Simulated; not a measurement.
# Cr2Na2N2, a composed functional: a self-consistent calculation at fixed positions

Program: an electronic-structure code (development build), plane waves with its own PAW datasets. The cell is a known structure type with other elements put in, at an estimated volume. It was generated, and needn't be a real material.

## Input

Lengths are in Å, energies in eV and positions fractional. Keys for the starting density, mixing and convergence are left out.

```yaml
crystal:
  lattice:
    - [1.52784541, 2.64630207, 0.0]
    - [-1.52784541, 2.64630207, 0.0]
    - [0.0, 0.0, 9.99287723]
  atoms:
    - { symbol: Cr, position: [0.0, 0.0, 4.0e-05] }
    - { symbol: Cr, position: [0.0, 0.0, 0.50004] }
    - { symbol: Na, position: [0.3333, 0.3334, 0.2466] }
    - { symbol: Na, position: [0.6666, 0.6667, 0.7466] }
    - { symbol: "N", position: [0.6667, 0.6666, 0.098] }
    - { symbol: "N", position: [0.3334, 0.3333, 0.598] }
kpoints:
  mp_grid: { grid: [7, 7, 2], shift: [0.0, 0.0, 0.5] }
magnetization:
  spin_polarized: false
scf:
  occupations: { method: fermi_dirac, width: 0.0304 }
  lower_state_search: "off"
hamiltonian:
  pseudopotentials: { kind: paw }
  xc:
    exchange: { pbe: { weight: 1.0, kappa: 0.605, mu: 0.1355 } }
    correlation: lda
basis:
  ecutwfc: 420
```

## Result

- Free energy: -10487.4720 eV per cell, -1747.9120 eV per atom (its zero depends on the PAW datasets)
- Energy extrapolated to zero smearing: -10487.4581 eV per cell
- Valence electrons: 56
- k-points at the start of the run: 28
- Spin: not polarised

Electrons near each atom are the smooth valence density's integral over a sphere (radii in Å: Cr 1.40, Na 1.40, N 1.02). The spheres may overlap, only waves up to 11 Å⁻¹ are summed, and the values aren't ionic charges.

| Atom | Electrons |
|---|---|
| Cr 1 | 13.55 |
| Cr 2 | 13.55 |
| Na 3 | 8.59 |
| Na 4 | 8.59 |
| N 5 | 4.83 |
| N 6 | 4.83 |

Long-wave Fourier components of the smooth valence density, as its integral over the cell times exp(-iG·r), in electrons:

| h k l | d, Å | Re | Im |
|---|---|---|---|
| 0 0 2 | 4.996 | 11.0 | -9.00 |
| 0 1 0 | 2.646 | 7.65 | 0.00 |
| 1 0 0 | 2.646 | 7.65 | 0.00 |
| 1 1 0 | 2.646 | 7.66 | 0.00 |
| 0 1 1 | 2.558 | -7.76 | 3.90 |
| 0 1 -1 | 2.558 | 7.76 | 3.89 |
| 1 0 1 | 2.558 | -7.76 | 3.89 |
| 1 0 -1 | 2.558 | 7.76 | 3.90 |
| 1 1 1 | 2.558 | 7.76 | -3.90 |
| 1 1 -1 | 2.558 | -7.76 | -3.90 |
| 0 0 4 | 2.498 | 23.8 | -2.46 |
| 0 1 2 | 2.339 | 20.5 | 2.64 |
| 0 1 -2 | 2.339 | 20.5 | -2.64 |
| 1 0 2 | 2.339 | 20.5 | 2.64 |

This state isn't known to be the ground state.
